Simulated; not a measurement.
# ScH2, PBE: a self-consistent calculation at fixed positions

Program: an electronic-structure code (development build), plane waves with its own PAW datasets. The cell is strained, with displaced atoms. It was generated, and needn't be a real material.

## Input

Lengths are in Å, energies in eV and positions fractional. Keys for the starting density, mixing and convergence are left out.

```yaml
crystal:
  lattice:
    - [0.000573, 2.446775, 2.431434]
    - [2.385075, -0.007837, 2.439845]
    - [2.360587, 2.430697, 0.016651]
  atoms:
    - { symbol: Sc, position: [0.996524, 0.001406, 0.002277] }
    - { symbol: H, position: [0.252836, 0.243053, 0.258917] }
    - { symbol: H, position: [0.756343, 0.751083, 0.74521] }
kpoints:
  mp_grid: { grid: [6, 6, 6], shift: [0.5, 0.5, 0.0] }
magnetization:
  spin_polarized: false
scf:
  occupations: { method: fermi_dirac }
  lower_state_search: "off"
hamiltonian:
  pseudopotentials: { kind: paw }
  xc: pbe
basis:
  ecutwfc: 420
```

## Result

- Free energy: -2169.5663 eV per cell, -723.1888 eV per atom (its zero depends on the PAW datasets)
- Energy extrapolated to zero smearing: -2169.5507 eV per cell
- Valence electrons: 13
- k-points at the start of the run: 108
- Spin: not polarised

Electrons near each atom are the smooth valence density's integral over a sphere (radii in Å: Sc 1.40, H 0.66). The spheres may overlap, only waves up to 11 Å⁻¹ are summed, and the values aren't ionic charges.

| Atom | Electrons |
|---|---|
| Sc 1 | 9.61 |
| H 2 | 0.70 |
| H 3 | 0.70 |

Long-wave Fourier components of the smooth valence density, as the integral over the cell of the density times exp(-iG·r), in electrons:

| h k l | d, Å | Re | Im |
|---|---|---|---|
| 0 1 0 | 2.803 | 5.96 | -0.05 |
| 1 1 1 | 2.791 | 5.90 | -0.01 |
| 1 0 0 | 2.789 | 5.90 | 0.13 |
| 0 0 1 | 2.765 | 5.77 | -0.08 |
| 1 0 1 | 2.443 | 3.98 | 0.09 |
| 1 1 0 | 2.427 | 3.96 | 0.08 |
| 0 1 1 | 2.372 | 3.86 | -0.12 |
| 2 1 1 | 1.725 | 3.98 | 0.03 |
| 0 1 -1 | 1.719 | 3.95 | 0.04 |
| 1 -1 0 | 1.710 | 3.93 | 0.06 |
| 1 2 1 | 1.706 | 3.91 | -0.04 |
| 1 1 2 | 1.693 | 3.85 | -0.08 |
| 1 0 -1 | 1.688 | 3.82 | 0.10 |
| 1 -1 1 | 1.472 | 2.26 | 0.04 |

This state isn't known to be the ground state.
